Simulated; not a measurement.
# Cr2O4H2, r2SCAN: a self-consistent calculation at fixed positions

Program: an electronic-structure code (development build), plane waves with its own PAW datasets. The cell matches entry 9015340 of the Crystallography Open Database, at 1.019 times its volume per atom.

## Input

Lengths are in Å, energies in eV and positions fractional. Keys for the starting density, mixing and convergence are left out.

```yaml
crystal:
  lattice:
    - [4.89300828, 0.0, 0.0]
    - [0.0, 4.32433934, 0.0]
    - [0.0, 0.0, 2.9753733]
  atoms:
    - { symbol: Cr, position: [0.0, 0.256, 0.0] }
    - { symbol: Cr, position: [0.5, 0.744, 0.5] }
    - { symbol: O, position: [0.364, 0.469, 0.0] }
    - { symbol: O, position: [0.864, 0.531, 0.5] }
    - { symbol: O, position: [0.667, 0.003, 0.0] }
    - { symbol: O, position: [0.167, 0.997, 0.5] }
    - { symbol: H, position: [0.5275, 0.211, 0.0] }
    - { symbol: H, position: [0.0275, 0.789, 0.5] }
kpoints:
  mp_grid: { grid: [4, 4, 6], shift: [0.5, 0.0, 0.0] }
magnetization:
  spin_polarized: true
scf:
  occupations: { method: fermi_dirac }
hamiltonian:
  pseudopotentials: { kind: paw }
  xc: r2scan
basis:
  ecutwfc: 500
```

## Result

- Free energy: -9076.3570 eV per cell, -1134.5446 eV per atom (its zero depends on the PAW datasets)
- Energy extrapolated to zero smearing: -9076.3570 eV per cell
- Valence electrons: 54
- k-points at the start of the run: 24
- Spin: collinear
- Total spin moment of the cell: about 6.0 μB

Electrons near each atom are the smooth valence density's integral over a sphere (radii in Å: Cr 1.40, O 0.95, H 0.66). The spheres may overlap, only waves up to 11 Å⁻¹ are summed, and the values aren't ionic charges. The spin moments are the program's own, from other spheres that don't overlap.

| Atom | Electrons | Spin moment, μB |
|---|---|---|
| Cr 1 | 13.87 | 2.46 |
| Cr 2 | 13.87 | 2.46 |
| O 3 | 5.79 | -0.01 |
| O 4 | 5.79 | -0.01 |
| O 5 | 5.88 | 0.00 |
| O 6 | 5.88 | 0.00 |
| H 7 | 0.82 | 0.01 |
| H 8 | 0.82 | 0.01 |

Long-wave Fourier components of the smooth valence density, as the integral over the cell of the density times exp(-iG·r), in electrons:

| h k l | d, Å | Re | Im |
|---|---|---|---|
| 0 1 0 | 4.324 | -0.37 | 0.00 |
| 1 1 0 | 3.240 | -1.04 | -17.0 |
| 1 -1 0 | 3.240 | 1.04 | 17.0 |
| 1 0 1 | 2.542 | 6.46 | 1.04 |
| 1 0 -1 | 2.542 | 6.46 | 1.04 |
| 0 1 1 | 2.451 | 0.00 | -18.5 |
| 0 1 -1 | 2.451 | 0.00 | -18.5 |
| 2 0 0 | 2.446 | 11.9 | 0.68 |
| 1 1 1 | 2.192 | 0.27 | 11.0 |
| 1 1 -1 | 2.192 | 0.27 | 11.0 |
| 1 -1 1 | 2.192 | 0.27 | 11.0 |
| 1 -1 -1 | 2.192 | 0.27 | 11.0 |
| 0 2 0 | 2.162 | -1.96 | 0.00 |
| 2 1 0 | 2.129 | -2.83 | -12.2 |

This state isn't known to be the ground state.
